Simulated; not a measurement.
# ZnY, a composed functional: a self-consistent calculation at fixed positions

Program: an electronic-structure code (development build), plane waves with its own PAW datasets. The cell is a crystal's, with a point defect. It was generated, and needn't be a real material.

## Input

Lengths are in Å, energies in eV and positions fractional. Keys for the starting density, mixing and convergence are left out.

```yaml
crystal:
  lattice:
    - [3.518891, 0.032644, -0.051531]
    - [0.032644, 3.544189, 0.007243]
    - [-0.051531, 0.007243, 3.551739]
  atoms:
    - { symbol: Zn, position: [0.46237, 0.468014, 0.513247] }
    - { symbol: "Y", position: [0.995739, 0.00876, 0.996399] }
kpoints:
  mp_grid: { grid: [5, 5, 5], shift: [0.5, 0.5, 0.5] }
magnetization:
  spin_polarized: false
scf:
  occupations: { method: fermi_dirac }
  lower_state_search: "off"
hamiltonian:
  pseudopotentials: { kind: paw }
  xc: { exchange: { slater: 0.4, b88: 0.6 }, correlation: lyp }
basis:
  ecutwfc: 420
```

## Result

- Free energy: -7080.0515 eV per cell, -3540.0257 eV per atom (its zero depends on the PAW datasets)
- Energy extrapolated to zero smearing: -7080.0131 eV per cell
- Valence electrons: 23
- k-points at the start of the run: 63
- Spin: not polarised

Electrons near each atom are the smooth valence density's integral over a sphere (radii in Å: Zn 1.40, Y 1.40). The spheres may overlap, only waves up to 11 Å⁻¹ are summed, and the values aren't ionic charges.

| Atom | Electrons |
|---|---|
| Zn 1 | 11.34 |
| Y 2 | 8.91 |

Long-wave Fourier components of the smooth valence density, as its integral over the cell times exp(-iG·r), in electrons:

| h k l | d, Å | Re | Im |
|---|---|---|---|
| 0 0 1 | 3.551 | -2.99 | 0.92 |
| 0 1 0 | 3.544 | -2.84 | -2.21 |
| 1 0 0 | 3.517 | -2.78 | -2.01 |
| 1 0 -1 | 2.536 | 11.4 | 2.41 |
| 1 1 0 | 2.520 | 11.0 | 3.10 |
| 0 1 1 | 2.514 | 11.6 | 0.76 |
| 0 1 -1 | 2.503 | 11.3 | 1.80 |
| 1 -1 0 | 2.474 | 11.5 | 0.59 |
| 1 0 1 | 2.463 | 11.4 | 1.33 |
| 1 1 -1 | 2.072 | -2.49 | -3.37 |
| 1 -1 -1 | 2.053 | -3.32 | -0.58 |
| 1 1 1 | 2.038 | -2.96 | -2.23 |
| 1 -1 1 | 2.007 | -3.38 | 0.60 |
| 0 0 2 | 1.775 | 7.78 | -0.85 |

This state isn't known to be the ground state.
